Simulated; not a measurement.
# Pd4Pb8, r2SCAN: a self-consistent calculation at fixed positions

Program: an electronic-structure code (development build), plane waves with its own PAW datasets. The cell is a slab in vacuum. It was generated, and needn't be a real material.

## Input

Lengths are in Å, energies in eV and positions fractional. Keys for the starting density, mixing and convergence are left out.

```yaml
crystal:
  lattice:
    - [5.5249, 0.0, 0.0]
    - [-1.471142, 5.31616, 0.0]
    - [0.0, 0.0, 16.158627]
  atoms:
    - { symbol: Pd, position: [0.613333, 0.368504, 0.250004] }
    - { symbol: Pd, position: [0.982182, 0.961204, 0.005237] }
    - { symbol: Pd, position: [0.840853, 0.225851, 0.13364] }
    - { symbol: Pd, position: [0.387327, 0.563675, 0.383525] }
    - { symbol: Pb, position: [0.455505, 0.888758, 0.235562] }
    - { symbol: Pb, position: [0.016614, 0.329367, 0.509599] }
    - { symbol: Pb, position: [0.515907, 0.845747, 0.012798] }
    - { symbol: Pb, position: [0.061735, 0.24023, 0.267748] }
    - { symbol: Pb, position: [0.958699, 0.700059, 0.139555] }
    - { symbol: Pb, position: [0.508204, 0.122121, 0.416173] }
    - { symbol: Pb, position: [0.332001, 0.314302, 0.111902] }
    - { symbol: Pb, position: [0.909774, 0.80646, 0.369394] }
kpoints:
  mp_grid: { grid: [4, 4, 1], shift: [0.5, 0.5, 0.0] }
magnetization:
  spin_polarized: false
scf:
  occupations: { method: fermi_dirac }
  lower_state_search: "off"
hamiltonian:
  pseudopotentials: { kind: paw }
  xc: r2scan
basis:
  ecutwfc: 500
```

## Result

- Free energy: -123306.8236 eV per cell, -10275.5686 eV per atom (its zero depends on the PAW datasets)
- Energy extrapolated to zero smearing: -123306.7288 eV per cell
- Valence electrons: 184
- k-points at the start of the run: 8
- Spin: not polarised

Electrons near each atom are the smooth valence density's integral over a sphere (radii in Å: Pd 1.40, Pb 1.40). The spheres may overlap, only waves up to 11 Å⁻¹ are summed, and the values aren't ionic charges.

| Atom | Electrons |
|---|---|
| Pd 1 | 17.59 |
| Pd 2 | 17.37 |
| Pd 3 | 17.71 |
| Pd 4 | 17.30 |
| Pb 5 | 12.18 |
| Pb 6 | 11.91 |
| Pb 7 | 12.06 |
| Pb 8 | 12.29 |
| Pb 9 | 12.20 |
| Pb 10 | 12.06 |
| Pb 11 | 12.19 |
| Pb 12 | 12.06 |

Long-wave Fourier components of the smooth valence density, as the integral over the cell of the density times exp(-iG·r), in electrons:

| h k l | d, Å | Re | Im |
|---|---|---|---|
| 0 0 1 | 16.159 | 14.1 | -107 |
| 0 0 2 | 8.079 | 5.39 | -5.38 |
| 0 0 3 | 5.386 | 5.87 | -20.5 |
| 1 0 0 | 5.325 | 3.37 | 7.26 |
| 0 1 0 | 5.316 | 6.77 | -18.5 |
| 1 0 1 | 5.057 | 18.2 | 19.0 |
| 1 0 -1 | 5.057 | 4.98 | 1.48 |
| 0 1 1 | 5.050 | 8.30 | 14.5 |
| 0 1 -1 | 5.050 | 39.9 | 1.56 |
| 1 0 2 | 4.446 | 25.9 | -26.5 |
| 1 0 -2 | 4.446 | 5.68 | 14.8 |
| 0 1 2 | 4.441 | -0.94 | 10.7 |
| 0 1 -2 | 4.441 | 37.4 | 13.2 |
| 1 -1 0 | 4.393 | 6.79 | 13.7 |

This state isn't known to be the ground state.
